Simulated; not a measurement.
# Se2CuSc, a composed functional: a self-consistent calculation at fixed positions

Program: an electronic-structure code (development build), plane waves with its own PAW datasets. The cell is a known structure type with other elements put in, then strained and with its atoms displaced. It was generated, and needn't be a real material.

## Input

Lengths are in Å, energies in eV and positions fractional. Keys for the starting density, mixing and convergence are left out.

```yaml
crystal:
  lattice:
    - [1.95981, 3.41312, 0.033423]
    - [-1.949493, 3.407163, 0.046999]
    - [-0.022175, 0.075842, 6.389509]
  atoms:
    - { symbol: Se, position: [0.346145, 0.312369, 0.787257] }
    - { symbol: Se, position: [0.61959, 0.684558, 0.248611] }
    - { symbol: Cu, position: [0.300093, 0.347708, 0.362607] }
    - { symbol: Sc, position: [0.996426, 0.027956, 0.028217] }
kpoints:
  mp_grid: { grid: [5, 5, 3], shift: [0.5, 0.0, 0.0] }
magnetization:
  spin_polarized: false
scf:
  occupations: { method: fermi_dirac, width: 0.0154 }
  lower_state_search: "off"
hamiltonian:
  pseudopotentials: { kind: paw }
  xc: { exchange: { slater: 0.55, b88: 0.45 }, correlation: lyp }
basis:
  ecutwfc: 420
```

## Result

- Free energy: -19490.3747 eV per cell, -4872.5937 eV per atom (its zero depends on the PAW datasets)
- Energy extrapolated to zero smearing: -19490.3747 eV per cell
- Valence electrons: 62
- k-points at the start of the run: 38
- Spin: not polarised

Electrons near each atom are the smooth valence density's integral over a sphere (radii in Å: Se 1.40, Cu 1.40, Sc 1.40). The spheres may overlap, only waves up to 11 Å⁻¹ are summed, and the values aren't ionic charges.

| Atom | Electrons |
|---|---|
| Se 1 | 15.04 |
| Se 2 | 15.34 |
| Cu 3 | 18.60 |
| Sc 4 | 9.66 |

Long-wave Fourier components of the smooth valence density, as its integral over the cell times exp(-iG·r), in electrons:

| h k l | d, Å | Re | Im |
|---|---|---|---|
| 0 0 1 | 6.388 | 1.22 | -15.4 |
| 1 1 0 | 3.409 | -12.7 | 9.97 |
| 1 0 0 | 3.396 | -13.1 | -16.1 |
| 0 1 0 | 3.387 | -11.2 | -13.8 |
| 0 0 2 | 3.194 | -17.6 | 17.4 |
| 1 1 1 | 3.038 | -0.19 | -3.11 |
| 0 1 1 | 3.015 | 21.1 | 9.99 |
| 1 0 1 | 3.006 | 13.2 | 11.4 |
| 1 0 -1 | 2.992 | 1.92 | 2.78 |
| 1 1 -1 | 2.979 | 20.7 | -9.86 |
| 0 1 -1 | 2.970 | -0.02 | -1.24 |
| 1 1 2 | 2.359 | -0.79 | -12.0 |
| 0 1 2 | 2.345 | 26.5 | -10.5 |
| 1 0 2 | 2.333 | 31.9 | -5.33 |

This state isn't known to be the ground state.
